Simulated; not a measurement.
# Nd4Pb2Zn10, r2SCAN: a self-consistent calculation at fixed positions

Program: an electronic-structure code (development build), plane waves with its own PAW datasets. The cell is strained, with displaced atoms. It was generated, and needn't be a real material.

## Input

Lengths are in Å, energies in eV and positions fractional. Keys for the starting density, mixing and convergence are left out.

```yaml
crystal:
  lattice:
    - [4.419124, -0.018948, -0.023151]
    - [2.244875, -8.361943, 0.270513]
    - [0.047341, 0.309504, -9.209936]
  atoms:
    - { symbol: Nd, position: [0.792916, 0.36736, 0.745283] }
    - { symbol: Nd, position: [0.164952, 0.591338, 0.277495] }
    - { symbol: Nd, position: [0.917669, 0.996824, 0.990101] }
    - { symbol: Nd, position: [0.072563, 0.00903, 0.512127] }
    - { symbol: Pb, position: [0.429145, 0.127179, 0.748885] }
    - { symbol: Pb, position: [0.547574, 0.908914, 0.248143] }
    - { symbol: Zn, position: [0.176264, 0.626298, 0.929834] }
    - { symbol: Zn, position: [0.826483, 0.359641, 0.376077] }
    - { symbol: Zn, position: [0.767143, 0.338543, 0.093521] }
    - { symbol: Zn, position: [0.184622, 0.64255, 0.634549] }
    - { symbol: Zn, position: [0.395136, 0.273367, 0.967886] }
    - { symbol: Zn, position: [0.561154, 0.699511, 0.510891] }
    - { symbol: Zn, position: [0.709641, 0.686926, 0.016818] }
    - { symbol: Zn, position: [0.337659, 0.315433, 0.520681] }
    - { symbol: Zn, position: [0.622691, 0.790316, 0.77472] }
    - { symbol: Zn, position: [0.350906, 0.219392, 0.229538] }
kpoints:
  mp_grid: { grid: [4, 2, 2], shift: [0.0, 0.0, 0.0] }
magnetization:
  spin_polarized: false
scf:
  occupations: { method: fermi_dirac }
  lower_state_search: standard
hamiltonian:
  pseudopotentials: { kind: paw }
  xc: r2scan
basis:
  ecutwfc: 500
```

## Result

- Free energy: -86470.8196 eV per cell, -5404.4262 eV per atom (its zero depends on the PAW datasets)
- Energy extrapolated to zero smearing: -86470.0710 eV per cell
- Valence electrons: 204
- k-points at the start of the run: 12
- Spin: not polarised

Electrons near each atom are the smooth valence density's integral over a sphere (radii in Å: Nd 1.40, Pb 1.40, Zn 1.40). The spheres may overlap, only waves up to 11 Å⁻¹ are summed, and the values aren't ionic charges.

| Atom | Electrons |
|---|---|
| Nd 1 | 11.57 |
| Nd 2 | 11.49 |
| Nd 3 | 11.56 |
| Nd 4 | 11.53 |
| Pb 5 | 12.51 |
| Pb 6 | 12.28 |
| Zn 7 | 11.43 |
| Zn 8 | 11.34 |
| Zn 9 | 11.46 |
| Zn 10 | 11.35 |
| Zn 11 | 11.83 |
| Zn 12 | 11.44 |
| Zn 13 | 11.58 |
| Zn 14 | 11.35 |
| Zn 15 | 11.27 |
| Zn 16 | 11.36 |

Long-wave Fourier components of the smooth valence density, as its integral over the cell times exp(-iG·r), in electrons:

| h k l | d, Å | Re | Im |
|---|---|---|---|
| 0 0 1 | 9.194 | 4.74 | 4.32 |
| 0 1 0 | 8.338 | -11.8 | -7.14 |
| 0 1 -1 | 6.394 | 10.7 | -2.17 |
| 0 1 1 | 5.979 | -6.21 | 0.38 |
| 0 0 2 | 4.597 | 8.42 | -1.04 |
| 1 1 0 | 4.281 | -14.8 | 5.28 |
| 1 0 0 | 4.262 | -18.9 | -1.46 |
| 0 2 0 | 4.169 | -32.5 | -3.36 |
| 0 1 -2 | 4.146 | -5.26 | 5.98 |
| 0 1 2 | 3.916 | -6.98 | 2.88 |
| 1 0 1 | 3.908 | 1.77 | 14.1 |
| 0 2 -1 | 3.897 | -19.9 | 2.74 |
| 1 1 -1 | 3.891 | -1.88 | 12.2 |
| 1 1 1 | 3.871 | -8.95 | 18.2 |

This state isn't known to be the ground state.
